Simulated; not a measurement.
# Na2I2O6F, a composed functional: a self-consistent calculation at fixed positions

Program: an electronic-structure code (development build), plane waves with its own PAW datasets. The cell is a crystal's, with a point defect. It was generated, and needn't be a real material.

## Input

Lengths are in Å, energies in eV and positions fractional. Keys for the starting density, mixing and convergence are left out.

```yaml
crystal:
  lattice:
    - [4.776332, 0.018729, 0.004558]
    - [-1.682351, 5.697088, -0.014165]
    - [0.002155, -0.058084, 7.567514]
  atoms:
    - { symbol: Na, position: [0.914329, 0.00152, 0.806232] }
    - { symbol: Na, position: [0.921477, 0.012765, 0.318921] }
    - { symbol: I, position: [0.582108, 0.310291, 0.055713] }
    - { symbol: I, position: [0.621786, 0.40376, 0.559265] }
    - { symbol: O, position: [0.956661, 0.277558, 0.049249] }
    - { symbol: O, position: [0.928464, 0.240147, 0.548874] }
    - { symbol: O, position: [0.763968, 0.590416, 0.353779] }
    - { symbol: O, position: [0.421257, 0.106141, 0.854243] }
    - { symbol: O, position: [0.464348, 0.11576, 0.234885] }
    - { symbol: O, position: [0.765603, 0.598491, 0.745484] }
    - { symbol: F, position: [0.223844, 0.603129, 0.826376] }
kpoints:
  mp_grid: { grid: [4, 3, 3], shift: [0.0, 0.0, 0.5] }
magnetization:
  spin_polarized: false
scf:
  occupations: { method: fermi_dirac, width: 0.0981 }
  lower_state_search: "off"
hamiltonian:
  pseudopotentials: { kind: paw }
  xc: { exchange: r2scan, correlation: pbe }
basis:
  ecutwfc: 500
```

## Result

- Free energy: -22242.5495 eV per cell, -2022.0500 eV per atom (its zero depends on the PAW datasets)
- Energy extrapolated to zero smearing: -22242.4628 eV per cell
- Valence electrons: 95
- k-points at the start of the run: 19
- Spin: not polarised

Electrons near each atom are the smooth valence density's integral over a sphere (radii in Å: Na 1.40, I 1.40, O 0.95, F 0.96). The spheres may overlap, only waves up to 11 Å⁻¹ are summed, and the values aren't ionic charges.

| Atom | Electrons |
|---|---|
| Na 1 | 8.29 |
| Na 2 | 8.31 |
| I 3 | 15.73 |
| I 4 | 15.44 |
| O 5 | 5.70 |
| O 6 | 5.63 |
| O 7 | 5.63 |
| O 8 | 5.62 |
| O 9 | 5.80 |
| O 10 | 5.66 |
| F 11 | 6.51 |

Long-wave Fourier components of the smooth valence density, as its integral over the cell times exp(-iG·r), in electrons:

| h k l | d, Å | Re | Im |
|---|---|---|---|
| 0 0 1 | 7.567 | 3.10 | 6.63 |
| 0 1 0 | 5.703 | -7.36 | -29.8 |
| 1 0 0 | 4.586 | -4.99 | 27.0 |
| 0 1 -1 | 4.576 | 14.1 | 0.93 |
| 0 1 1 | 4.533 | 0.06 | -13.9 |
| 1 -1 0 | 4.191 | 4.30 | -20.3 |
| 1 0 -1 | 3.925 | -8.70 | -13.7 |
| 1 0 1 | 3.919 | -1.44 | -8.07 |
| 0 0 2 | 3.784 | -0.84 | 2.72 |
| 1 -1 1 | 3.676 | -12.4 | 0.71 |
| 1 -1 -1 | 3.658 | -6.06 | 1.02 |
| 1 1 0 | 3.168 | 21.2 | 3.17 |
| 0 1 -2 | 3.167 | 1.63 | -33.8 |
| 0 1 2 | 3.139 | -33.8 | -6.39 |

This state isn't known to be the ground state.
